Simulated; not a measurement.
# Cd2Sb2Ca, PBE: a self-consistent calculation at fixed positions

Program: an electronic-structure code (development build), plane waves with its own PAW datasets. The cell matches entry 7221360 of the Crystallography Open Database, at 1.029 times its volume per atom.

## Input

Lengths are in Å, energies in eV and positions fractional. Keys for the starting density, mixing and convergence are left out.

```yaml
crystal:
  lattice:
    - [2.346711, 4.06462, 0.0]
    - [-2.346711, 4.06462, 0.0]
    - [0.0, 0.0, 7.66959]
  atoms:
    - { symbol: Cd, position: [0.3333, 0.3334, 0.6297] }
    - { symbol: Cd, position: [0.6667, 0.6666, 0.3703] }
    - { symbol: Sb, position: [0.3333, 0.3334, 0.2387] }
    - { symbol: Sb, position: [0.6667, 0.6666, 0.7613] }
    - { symbol: Ca, position: [0.0, 0.0, 0.0] }
kpoints:
  mp_grid: { grid: [5, 5, 3], shift: [0.0, 0.0, 0.5] }
magnetization:
  spin_polarized: false
scf:
  occupations: { method: fermi_dirac }
  lower_state_search: "off"
hamiltonian:
  pseudopotentials: { kind: paw }
  xc: pbe
basis:
  ecutwfc: 420
```

## Result

- Free energy: -31297.0532 eV per cell, -6259.4106 eV per atom (its zero depends on the PAW datasets)
- Energy extrapolated to zero smearing: -31297.0476 eV per cell
- Valence electrons: 80
- k-points at the start of the run: 24
- Spin: not polarised

Electrons near each atom are the smooth valence density's integral over a sphere (radii in Å: Cd 1.40, Sb 1.40, Ca 1.40). The spheres may overlap, only waves up to 11 Å⁻¹ are summed, and the values aren't ionic charges.

| Atom | Electrons |
|---|---|
| Cd 1 | 18.70 |
| Cd 2 | 18.70 |
| Sb 3 | 13.21 |
| Sb 4 | 13.21 |
| Ca 5 | 8.37 |

Long-wave Fourier components of the smooth valence density, as its integral over the cell times exp(-iG·r), in electrons:

| h k l | d, Å | Re | Im |
|---|---|---|---|
| 0 0 1 | 7.670 | -14.8 | 0.00 |
| 0 1 0 | 4.065 | -20.0 | 0.00 |
| 1 0 0 | 4.065 | -20.0 | 0.00 |
| 1 1 0 | 4.065 | -20.0 | 0.00 |
| 0 0 2 | 3.835 | -16.3 | 0.00 |
| 0 1 1 | 3.591 | 17.0 | 0.00 |
| 0 1 -1 | 3.591 | 14.6 | 0.00 |
| 1 0 1 | 3.591 | 17.0 | 0.00 |
| 1 0 -1 | 3.591 | 14.6 | 0.00 |
| 1 1 1 | 3.591 | 14.6 | 0.00 |
| 1 1 -1 | 3.591 | 17.0 | 0.00 |
| 0 1 2 | 2.789 | -9.85 | 0.00 |
| 0 1 -2 | 2.789 | 38.4 | 0.00 |
| 1 0 2 | 2.789 | -9.87 | 0.00 |

This state isn't known to be the ground state.
